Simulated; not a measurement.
# Pr2Pd2K2O6C2SbN2S2, PBE: a self-consistent calculation at fixed positions

Program: an electronic-structure code (development build), plane waves with its own PAW datasets. The cell is a stack of two films. It was generated, and needn't be a real material.

## Input

Lengths are in Å, energies in eV and positions fractional. Keys for the starting density, mixing and convergence are left out.

```yaml
crystal:
  lattice:
    - [3.813461, -0.019421, 0.086524]
    - [0.033547, -7.098967, 0.112289]
    - [0.272109, -0.20443, 12.266366]
  atoms:
    - { symbol: Pr, position: [0.977522, 0.592726, 0.4224] }
    - { symbol: Pr, position: [0.974371, 0.612204, 0.109816] }
    - { symbol: Pd, position: [0.466833, 0.818896, 0.27064] }
    - { symbol: Pd, position: [0.45537, 0.375532, 0.26566] }
    - { symbol: K, position: [0.985654, 0.097481, 0.118863] }
    - { symbol: K, position: [0.97206, 0.100412, 0.419299] }
    - { symbol: O, position: [0.435526, 0.380087, 0.089683] }
    - { symbol: O, position: [0.453864, 0.816285, 0.448163] }
    - { symbol: O, position: [0.978414, 0.401615, 0.261707] }
    - { symbol: O, position: [0.973563, 0.804871, 0.272285] }
    - { symbol: O, position: [0.44226, 0.394673, 0.422442] }
    - { symbol: O, position: [0.482079, 0.801597, 0.102872] }
    - { symbol: C, position: [0.788493, 0.719932, 0.924534] }
    - { symbol: C, position: [0.276655, 0.172462, 0.904582] }
    - { symbol: Sb, position: [0.802555, 0.911263, 0.711138] }
    - { symbol: "N", position: [0.29142, 0.718551, 0.588748] }
    - { symbol: "N", position: [0.287964, 0.084511, 0.82192] }
    - { symbol: S, position: [0.775942, 0.610149, 0.814696] }
    - { symbol: S, position: [0.80159, 0.21738, 0.602249] }
kpoints:
  mp_grid: { grid: [5, 3, 2], shift: [0.5, 0.0, 0.0] }
magnetization:
  spin_polarized: false
scf:
  occupations: { method: fermi_dirac }
  lower_state_search: "off"
hamiltonian:
  pseudopotentials: { kind: paw }
  xc: pbe
basis:
  ecutwfc: 420
```

## Result

- Free energy: -43847.3086 eV per cell, -2307.7531 eV per atom (its zero depends on the PAW datasets)
- Energy extrapolated to zero smearing: -43846.9289 eV per cell
- Valence electrons: 161
- k-points at the start of the run: 16
- Spin: not polarised

Electrons near each atom are the smooth valence density's integral over a sphere (radii in Å: Pr 1.40, Pd 1.40, K 1.40, O 0.95, C 1.06, Sb 1.40, N 1.02, S 1.32). The spheres may overlap, only waves up to 11 Å⁻¹ are summed, and the values aren't ionic charges.

| Atom | Electrons |
|---|---|
| Pr 1 | 10.48 |
| Pr 2 | 10.49 |
| Pd 3 | 17.86 |
| Pd 4 | 18.00 |
| K 5 | 7.90 |
| K 6 | 8.03 |
| O 7 | 5.52 |
| O 8 | 5.51 |
| O 9 | 5.81 |
| O 10 | 5.81 |
| O 11 | 5.66 |
| O 12 | 5.60 |
| C 13 | 3.79 |
| C 14 | 4.30 |
| Sb 15 | 12.84 |
| N 16 | 4.33 |
| N 17 | 5.20 |
| S 18 | 5.72 |
| S 19 | 5.20 |

Long-wave Fourier components of the smooth valence density, as its integral over the cell times exp(-iG·r), in electrons:

| h k l | d, Å | Re | Im |
|---|---|---|---|
| 0 0 1 | 12.252 | -10.1 | -47.7 |
| 0 1 0 | 7.096 | -4.03 | 20.0 |
| 0 1 1 | 6.228 | 0.78 | 21.0 |
| 0 0 2 | 6.126 | -28.7 | 2.63 |
| 0 1 -1 | 6.057 | -2.54 | -25.0 |
| 0 1 2 | 4.713 | -3.18 | -10.3 |
| 0 1 -2 | 4.565 | -7.93 | -1.37 |
| 0 0 3 | 4.084 | -0.64 | -6.03 |
| 1 0 0 | 3.811 | -5.58 | 1.97 |
| 1 0 1 | 3.686 | -14.0 | 12.2 |
| 1 0 -1 | 3.593 | 14.2 | -14.3 |
| 0 1 3 | 3.590 | 6.06 | -2.41 |
| 0 2 0 | 3.548 | -12.5 | 19.0 |
| 0 1 -3 | 3.491 | -0.10 | 8.28 |

This state isn't known to be the ground state.
